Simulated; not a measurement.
# Ba4Co2Si4, a composed functional: a self-consistent calculation at fixed positions

Program: an electronic-structure code (development build), plane waves with its own PAW datasets. The cell is a known structure type with other elements put in, then strained and with its atoms displaced. It was generated, and needn't be a real material.

## Input

Lengths are in Å, energies in eV and positions fractional. Keys for the starting density, mixing and convergence are left out.

```yaml
crystal:
  lattice:
    - [-0.12694, 4.858174, 0.004045]
    - [5.429741, -2.587762, -0.025869]
    - [-0.444348, 2.433009, -9.361342]
  atoms:
    - { symbol: Ba, position: [0.988568, 0.672257, 0.698357] }
    - { symbol: Ba, position: [0.974131, 0.328597, 0.326287] }
    - { symbol: Co, position: [0.271005, 0.929421, 0.341121] }
    - { symbol: Co, position: [0.738602, 0.05569, 0.647258] }
    - { symbol: Si, position: [0.468264, 0.840806, 0.871871] }
    - { symbol: Si, position: [0.471465, 0.143234, 0.122117] }
    - { symbol: Si, position: [0.382158, 0.265669, 0.543781] }
    - { symbol: Si, position: [0.66747, 0.738674, 0.444728] }
    - { symbol: Ba, position: [0.139895, 0.288721, 0.910413] }
    - { symbol: Ba, position: [0.80713, 0.712308, 0.112547] }
kpoints:
  mp_grid: { grid: [4, 4, 2], shift: [0.0, 0.0, 0.5] }
magnetization:
  spin_polarized: false
scf:
  occupations: { method: gaussian, width: 0.0246 }
  lower_state_search: "off"
hamiltonian:
  pseudopotentials: { kind: paw }
  xc: { exchange: r2scan, correlation: pbesol }
basis:
  ecutwfc: 500
```

## Result

- Free energy: -36733.8836 eV per cell, -3673.3884 eV per atom (its zero depends on the PAW datasets)
- Energy extrapolated to zero smearing: -36733.8822 eV per cell
- Valence electrons: 90
- k-points at the start of the run: 16
- Spin: not polarised

Electrons near each atom are the smooth valence density's integral over a sphere (radii in Å: Ba 1.40, Co 1.39, Si 1.40). The spheres may overlap, only waves up to 11 Å⁻¹ are summed, and the values aren't ionic charges.

| Atom | Electrons |
|---|---|
| Ba 1 | 7.49 |
| Ba 2 | 7.49 |
| Co 3 | 16.48 |
| Co 4 | 16.43 |
| Si 5 | 3.38 |
| Si 6 | 3.36 |
| Si 7 | 3.13 |
| Si 8 | 3.20 |
| Ba 9 | 7.48 |
| Ba 10 | 7.49 |

Long-wave Fourier components of the smooth valence density, as its integral over the cell times exp(-iG·r), in electrons:

| h k l | d, Å | Re | Im |
|---|---|---|---|
| 0 0 1 | 9.365 | -13.3 | -1.32 |
| 0 1 0 | 5.357 | 21.7 | 1.54 |
| 0 1 -1 | 4.724 | -18.4 | 0.25 |
| 0 0 2 | 4.683 | -11.2 | 0.33 |
| 0 1 1 | 4.579 | -8.11 | -0.27 |
| 1 -1 1 | 4.404 | -7.22 | 0.76 |
| 1 -1 0 | 4.376 | -10.6 | 0.87 |
| 1 0 0 | 4.234 | 6.43 | 1.90 |
| 1 0 1 | 4.205 | -15.2 | -0.46 |
| 1 -1 2 | 3.683 | 18.9 | -0.77 |
| 1 -1 -1 | 3.635 | 28.2 | -1.28 |
| 0 1 -2 | 3.591 | -5.98 | -1.88 |
| 1 0 -1 | 3.585 | 17.7 | -3.29 |
| 1 0 2 | 3.532 | 25.7 | 1.90 |

This state isn't known to be the ground state.
